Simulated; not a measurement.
# Lu12, LDA: a self-consistent calculation at fixed positions

Program: an electronic-structure code (development build), plane waves with its own PAW datasets. The cell is a slab in vacuum. It was generated, and needn't be a real material.

## Input

Lengths are in Å, energies in eV and positions fractional. Keys for the starting density, mixing and convergence are left out.

```yaml
crystal:
  lattice:
    - [5.796516, 0.0, 0.0]
    - [0.07153, -3.582366, 0.0]
    - [0.0, 0.0, 34.89434526]
  atoms:
    - { symbol: Lu, position: [0.257095, 0.819301, 0.31729519] }
    - { symbol: Lu, position: [0.198308, 0.18468, 0.4026194] }
    - { symbol: Lu, position: [0.289613, 0.631508, 0.48705154] }
    - { symbol: Lu, position: [0.194754, 0.244725, 0.57861384] }
    - { symbol: Lu, position: [0.242361, 0.694536, 0.66629145] }
    - { symbol: Lu, position: [0.244144, 0.999955, 0.75640752] }
    - { symbol: Lu, position: [0.705429, 0.778049, 0.24359248] }
    - { symbol: Lu, position: [0.714608, 0.227297, 0.35178043] }
    - { symbol: Lu, position: [0.74361, 0.73055, 0.43873532] }
    - { symbol: Lu, position: [0.647771, 0.184529, 0.5212267] }
    - { symbol: Lu, position: [0.688524, 0.641832, 0.60307885] }
    - { symbol: Lu, position: [0.678493, 0.131408, 0.70563216] }
kpoints:
  mp_grid: { grid: [3, 5, 1], shift: [0.5, 0.0, 0.0] }
magnetization:
  spin_polarized: false
scf:
  occupations: { method: fermi_dirac }
  lower_state_search: "off"
hamiltonian:
  pseudopotentials: { kind: paw }
  xc: lda
efield:
  axis: 3
  dipole_correction: true
basis:
  ecutwfc: 420
```

## Result

- Free energy: -173907.6963 eV per cell, -14492.3080 eV per atom (its zero depends on the PAW datasets)
- Energy extrapolated to zero smearing: -173907.2921 eV per cell
- Valence electrons: 300
- k-points at the start of the run: 8
- Spin: not polarised

Electrons near each atom are the smooth valence density's integral over a sphere (radii in Å: Lu 1.40). The spheres may overlap, only waves up to 11 Å⁻¹ are summed, and the values aren't ionic charges.

| Atom | Electrons |
|---|---|
| Lu 1 | 22.77 |
| Lu 2 | 22.84 |
| Lu 3 | 22.94 |
| Lu 4 | 22.82 |
| Lu 5 | 22.80 |
| Lu 6 | 22.76 |
| Lu 7 | 22.64 |
| Lu 8 | 22.79 |
| Lu 9 | 22.84 |
| Lu 10 | 22.97 |
| Lu 11 | 22.81 |
| Lu 12 | 22.77 |

Long-wave Fourier components of the smooth valence density, as its integral over the cell times exp(-iG·r), in electrons:

| h k l | d, Å | Re | Im |
|---|---|---|---|
| 0 0 1 | 34.894 | -177 | 7.25 |
| 0 0 2 | 17.447 | -11.2 | 1.14 |
| 0 0 3 | 11.631 | 39.7 | -12.4 |
| 0 0 4 | 8.724 | 18.3 | 5.29 |
| 0 0 5 | 6.979 | -10.7 | 12.6 |
| 0 0 6 | 5.816 | -20.5 | -12.6 |
| 1 0 0 | 5.795 | -33.3 | -6.49 |
| 1 0 1 | 5.717 | 48.7 | 1.08 |
| 1 0 -1 | 5.717 | -10.8 | 7.44 |
| 1 0 2 | 5.500 | 5.64 | 11.7 |
| 1 0 -2 | 5.500 | -4.87 | -7.44 |
| 1 0 3 | 5.187 | -20.3 | -17.4 |
| 1 0 -3 | 5.187 | 30.1 | 0.41 |
| 0 0 7 | 4.985 | 1.81 | -11.5 |

This state isn't known to be the ground state.
